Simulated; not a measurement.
# Li, r2SCAN: a self-consistent calculation at fixed positions

Program: an electronic-structure code (development build), plane waves with its own PAW datasets. The cell is a known structure type with other elements put in, then strained and with its atoms displaced. It was generated, and needn't be a real material.

## Input

Lengths are in Å, energies in eV and positions fractional. Keys for the starting density, mixing and convergence are left out.

```yaml
crystal:
  lattice:
    - [-1.570449, 1.52633, 1.29279]
    - [1.580397, -1.522943, 1.300757]
    - [1.578554, 1.531047, -1.288675]
  atoms:
    - { symbol: Li, position: [0.991661, 0.931674, 0.911558] }
kpoints:
  mp_grid: { grid: [9, 9, 8], shift: [0.0, 0.0, 0.0] }
magnetization:
  spin_polarized: false
scf:
  occupations: { method: fermi_dirac }
  lower_state_search: "off"
hamiltonian:
  pseudopotentials: { kind: paw }
  xc: r2scan
basis:
  ecutwfc: 500
```

## Result

- Free energy: -204.8535 eV per cell, -204.8535 eV per atom (its zero depends on the PAW datasets)
- Energy extrapolated to zero smearing: -204.8487 eV per cell
- Valence electrons: 3
- k-points at the start of the run: 325
- Spin: not polarised

Electrons near each atom are the smooth valence density's integral over a sphere (radii in Å: Li 1.40). The spheres may overlap, only waves up to 11 Å⁻¹ are summed, and the values aren't ionic charges.

| Atom | Electrons |
|---|---|
| Li 1 | 2.86 |

Long-wave Fourier components of the smooth valence density, as its integral over the cell times exp(-iG·r), in electrons:

| h k l | d, Å | Re | Im |
|---|---|---|---|
| 0 0 1 | 2.203 | 1.30 | 0.81 |
| 1 -1 0 | 2.191 | 1.42 | -0.56 |
| 0 1 0 | 2.012 | 1.35 | 0.62 |
| 1 0 -1 | 1.997 | 1.30 | -0.72 |
| 1 0 0 | 1.980 | 1.48 | 0.08 |
| 0 1 -1 | 1.975 | 1.47 | -0.19 |
| 1 -1 -1 | 1.579 | 0.77 | -1.04 |
| 1 -1 1 | 1.529 | 1.24 | 0.22 |
| 1 1 -1 | 1.297 | 1.07 | -0.08 |
| 0 1 1 | 1.240 | 0.56 | 0.84 |
| 1 -2 0 | 1.235 | 0.70 | -0.73 |
| 1 0 -2 | 1.232 | 0.49 | -0.87 |
| 2 -1 -1 | 1.229 | 0.64 | -0.77 |
| 1 0 1 | 1.220 | 0.81 | 0.56 |

This state isn't known to be the ground state.
